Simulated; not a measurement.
# BaMnO3, PBEsol with spin-orbit coupling: a self-consistent calculation at fixed positions

Program: an electronic-structure code (development build), plane waves with its own PAW datasets. The cell is a known structure type with other elements put in, at an estimated volume. It was generated, and needn't be a real material.

## Input

Lengths are in Å, energies in eV and positions fractional. Keys for the starting density, mixing and convergence are left out.

```yaml
crystal:
  lattice:
    - [-4.023378, 0.0, 0.0]
    - [0.0, -2.858212, 2.864766]
    - [0.0, 2.858212, 2.864766]
  atoms:
    - { symbol: Ba, position: [0.0, 0.0, 0.0] }
    - { symbol: Mn, position: [0.5, 0.51, 0.51], spin: 4.5, spin_axis: [-1.0, 0.0, 0.0] }
    - { symbol: O, position: [0.0, 0.49, 0.49] }
    - { symbol: O, position: [0.5, 0.984, 0.49] }
    - { symbol: O, position: [0.5, 0.49, 0.984] }
kpoints:
  mp_grid: { grid: [5, 5, 5], shift: [0.5, 0.0, 0.0] }
magnetization:
  noncollinear: true
  spin_orbit: true
scf:
  occupations: { method: fermi_dirac }
hamiltonian:
  pseudopotentials: { kind: paw_fr }
  xc: pbesol
basis:
  ecutwfc: 420
```

## Result

- Free energy: -11421.9814 eV per cell, -2284.3963 eV per atom (its zero depends on the PAW datasets)
- Energy extrapolated to zero smearing: -11421.9457 eV per cell
- Valence electrons: 43
- k-points at the start of the run: 45
- Spin: spinor wavefunctions
- Total spin moment of the cell: about (-3.0, 0.0, 0.0) μB

Electrons near each atom are the smooth valence density's integral over a sphere (radii in Å: Ba 1.40, Mn 1.40, O 0.95). The spheres may overlap, only waves up to 11 Å⁻¹ are summed, and the values aren't ionic charges. The spin moments are the program's own, under a smooth weight round each atom that overlaps its neighbours', so an atom can show some of a neighbour's spin and they needn't add up to the total.

| Atom | Electrons | Spin moment (x, y, z), μB |
|---|---|---|
| Ba 1 | 7.40 | -0.01, 0.00, 0.00 |
| Mn 2 | 14.91 | -2.67, 0.00, 0.00 |
| O 3 | 5.59 | -0.20, 0.00, 0.00 |
| O 4 | 5.59 | -0.23, 0.00, 0.00 |
| O 5 | 5.59 | -0.23, 0.00, 0.00 |

Long-wave Fourier components of the smooth valence density, as the integral over the cell of the density times exp(-iG·r), in electrons:

| h k l | d, Å | Re | Im |
|---|---|---|---|
| 0 1 0 | 4.047 | -11.6 | 0.62 |
| 0 0 1 | 4.047 | -11.6 | 0.62 |
| 1 0 0 | 4.023 | -11.6 | 0.00 |
| 0 1 1 | 2.865 | 8.68 | -2.15 |
| 0 1 -1 | 2.858 | 8.66 | 0.00 |
| 1 0 1 | 2.853 | 8.64 | -1.08 |
| 1 0 -1 | 2.853 | 8.64 | 1.08 |
| 1 1 0 | 2.853 | 8.64 | -1.08 |
| 1 -1 0 | 2.853 | 8.64 | 1.08 |
| 1 1 1 | 2.334 | 4.06 | 2.75 |
| 1 -1 -1 | 2.334 | 4.06 | -2.75 |
| 1 1 -1 | 2.330 | 4.09 | 0.00 |
| 1 -1 1 | 2.330 | 4.09 | 0.00 |
| 0 2 0 | 2.023 | 17.4 | 0.43 |

This state isn't known to be the ground state.
